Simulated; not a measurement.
# F6CoPdNGeCa3, r2SCAN: a self-consistent calculation at fixed positions

Program: an electronic-structure code (development build), plane waves with its own PAW datasets. The cell is a stack of two films. It was generated, and needn't be a real material.

## Input

Lengths are in Å, energies in eV and positions fractional. Keys for the starting density, mixing and convergence are left out.

```yaml
crystal:
  lattice:
    - [5.080143, 0.030958, 0.020675]
    - [0.029274, 4.909004, 0.020632]
    - [0.038133, 0.040242, 9.42625]
  atoms:
    - { symbol: F, position: [0.446172, 0.194756, 0.229062] }
    - { symbol: F, position: [0.329105, 0.697585, 0.362642] }
    - { symbol: F, position: [0.563076, 0.698197, 0.080767] }
    - { symbol: F, position: [0.763986, 0.556216, 0.331523] }
    - { symbol: F, position: [0.887176, 0.037536, 0.207412] }
    - { symbol: F, position: [0.01368, 0.501119, 0.062958] }
    - { symbol: Co, position: [0.096433, 0.351605, 0.282043] }
    - { symbol: Pd, position: [0.59875, 0.84974, 0.279231] }
    - { symbol: "N", position: [0.380458, 0.807625, 0.824277] }
    - { symbol: Ge, position: [0.870806, 0.328349, 0.591303] }
    - { symbol: Ca, position: [0.880922, 0.839116, 0.822997] }
    - { symbol: Ca, position: [0.37664, 0.323692, 0.831562] }
    - { symbol: Ca, position: [0.378177, 0.8194, 0.587301] }
kpoints:
  mp_grid: { grid: [4, 4, 2], shift: [0.0, 0.0, 0.5] }
magnetization:
  spin_polarized: false
scf:
  occupations: { method: fermi_dirac, width: 0.0945 }
  lower_state_search: "off"
hamiltonian:
  pseudopotentials: { kind: paw }
  xc: r2scan
basis:
  ecutwfc: 500
```

## Result

- Free energy: -27124.8794 eV per cell, -2086.5292 eV per atom (its zero depends on the PAW datasets)
- Energy extrapolated to zero smearing: -27124.7626 eV per cell
- Valence electrons: 126
- k-points at the start of the run: 16
- Spin: not polarised

Electrons near each atom are the smooth valence density's integral over a sphere (radii in Å: F 0.96, Co 1.39, Pd 1.40, N 1.02, Ge 1.40, Ca 1.40). The spheres may overlap, only waves up to 11 Å⁻¹ are summed, and the values aren't ionic charges.

| Atom | Electrons |
|---|---|
| F 1 | 6.74 |
| F 2 | 6.88 |
| F 3 | 6.65 |
| F 4 | 6.88 |
| F 5 | 6.76 |
| F 6 | 6.64 |
| Co 7 | 16.20 |
| Pd 8 | 18.82 |
| N 9 | 4.67 |
| Ge 10 | 12.64 |
| Ca 11 | 8.37 |
| Ca 12 | 8.40 |
| Ca 13 | 8.55 |

Long-wave Fourier components of the smooth valence density, as its integral over the cell times exp(-iG·r), in electrons:

| h k l | d, Å | Re | Im |
|---|---|---|---|
| 0 0 1 | 9.426 | -7.31 | -30.7 |
| 1 0 0 | 5.080 | -3.67 | 5.07 |
| 0 1 0 | 4.909 | -8.51 | 7.49 |
| 0 0 2 | 4.713 | -37.9 | 5.86 |
| 1 0 1 | 4.487 | 3.88 | 0.76 |
| 1 0 -1 | 4.457 | -6.37 | -3.70 |
| 0 1 1 | 4.369 | 1.85 | 6.88 |
| 0 1 -1 | 4.339 | 0.75 | 1.05 |
| 1 1 0 | 3.551 | -22.6 | -20.3 |
| 1 -1 0 | 3.509 | -9.17 | 31.6 |
| 1 0 2 | 3.469 | 13.8 | -7.50 |
| 1 0 -2 | 3.441 | -4.35 | 6.96 |
| 0 1 2 | 3.414 | -20.4 | 3.23 |
| 0 1 -2 | 3.385 | -0.96 | 5.07 |

This state isn't known to be the ground state.
